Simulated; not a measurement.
# Sb2P2O8, r2SCAN: a self-consistent calculation at fixed positions

Program: an electronic-structure code (development build), plane waves with its own PAW datasets. The cell is a known structure type with other elements put in, at an estimated volume, with no exact symmetry. It was generated, and needn't be a real material.

## Input

Lengths are in Å, energies in eV and positions fractional. Keys for the starting density, mixing and convergence are left out.

```yaml
crystal:
  lattice:
    - [4.82130397, 0.09201948, 0.18525999]
    - [0.13312612, 6.99207067, -0.18445061]
    - [-0.332907, -0.13205659, 4.48183326]
  atoms:
    - { symbol: Sb, position: [0.147488, 0.988975, 0.209132] }
    - { symbol: Sb, position: [0.878645, 0.493269, 0.808813] }
    - { symbol: P, position: [0.323697, 0.499292, 0.342888] }
    - { symbol: P, position: [0.755203, 0.000373, 0.694682] }
    - { symbol: O, position: [0.232412, 0.338397, 0.131224] }
    - { symbol: O, position: [0.792591, 0.819289, 0.854791] }
    - { symbol: O, position: [0.145628, 0.652359, 0.248742] }
    - { symbol: O, position: [0.918398, 0.151627, 0.748198] }
    - { symbol: O, position: [0.599466, 0.575153, 0.257263] }
    - { symbol: O, position: [0.406566, 0.103829, 0.747109] }
    - { symbol: O, position: [0.330825, 0.464553, 0.66994] }
    - { symbol: O, position: [0.709744, 0.904963, 0.346042] }
kpoints:
  mp_grid: { grid: [4, 3, 4], shift: [0.0, 0.5, 0.0] }
magnetization:
  spin_polarized: false
scf:
  occupations: { method: fermi_dirac }
  lower_state_search: "off"
hamiltonian:
  pseudopotentials: { kind: paw }
  xc: r2scan
basis:
  ecutwfc: 500
```

## Result

- Free energy: -19059.9483 eV per cell, -1588.3290 eV per atom (its zero depends on the PAW datasets)
- Energy extrapolated to zero smearing: -19059.9483 eV per cell
- Valence electrons: 88
- k-points at the start of the run: 26
- Spin: not polarised

Electrons near each atom are the smooth valence density's integral over a sphere (radii in Å: Sb 1.40, P 1.39, O 0.95). The spheres may overlap, only waves up to 11 Å⁻¹ are summed, and the values aren't ionic charges.

| Atom | Electrons |
|---|---|
| Sb 1 | 12.58 |
| Sb 2 | 12.58 |
| P 3 | 11.02 |
| P 4 | 9.59 |
| O 5 | 5.95 |
| O 6 | 5.95 |
| O 7 | 6.07 |
| O 8 | 6.14 |
| O 9 | 5.90 |
| O 10 | 5.60 |
| O 11 | 5.94 |
| O 12 | 5.73 |

Long-wave Fourier components of the smooth valence density, as the integral over the cell of the density times exp(-iG·r), in electrons:

| h k l | d, Å | Re | Im |
|---|---|---|---|
| 0 1 0 | 6.980 | -2.01 | 1.77 |
| 1 0 0 | 4.820 | 10.9 | -2.13 |
| 0 0 1 | 4.486 | 5.23 | 0.38 |
| 1 1 0 | 4.033 | -7.00 | 1.59 |
| 1 -1 0 | 3.903 | 12.1 | 0.81 |
| 0 1 -1 | 3.873 | -12.5 | 3.75 |
| 0 1 1 | 3.682 | 10.2 | -6.02 |
| 0 2 0 | 3.490 | 25.2 | -1.05 |
| 1 0 -1 | 3.341 | 24.3 | -2.78 |
| 1 0 1 | 3.229 | -9.15 | 1.69 |
| 1 1 -1 | 3.094 | -3.67 | 5.68 |
| 1 -1 1 | 2.950 | -0.07 | -16.4 |
| 1 -1 -1 | 2.939 | 2.15 | 3.04 |
| 1 1 1 | 2.912 | -5.59 | -16.4 |

This state isn't known to be the ground state.
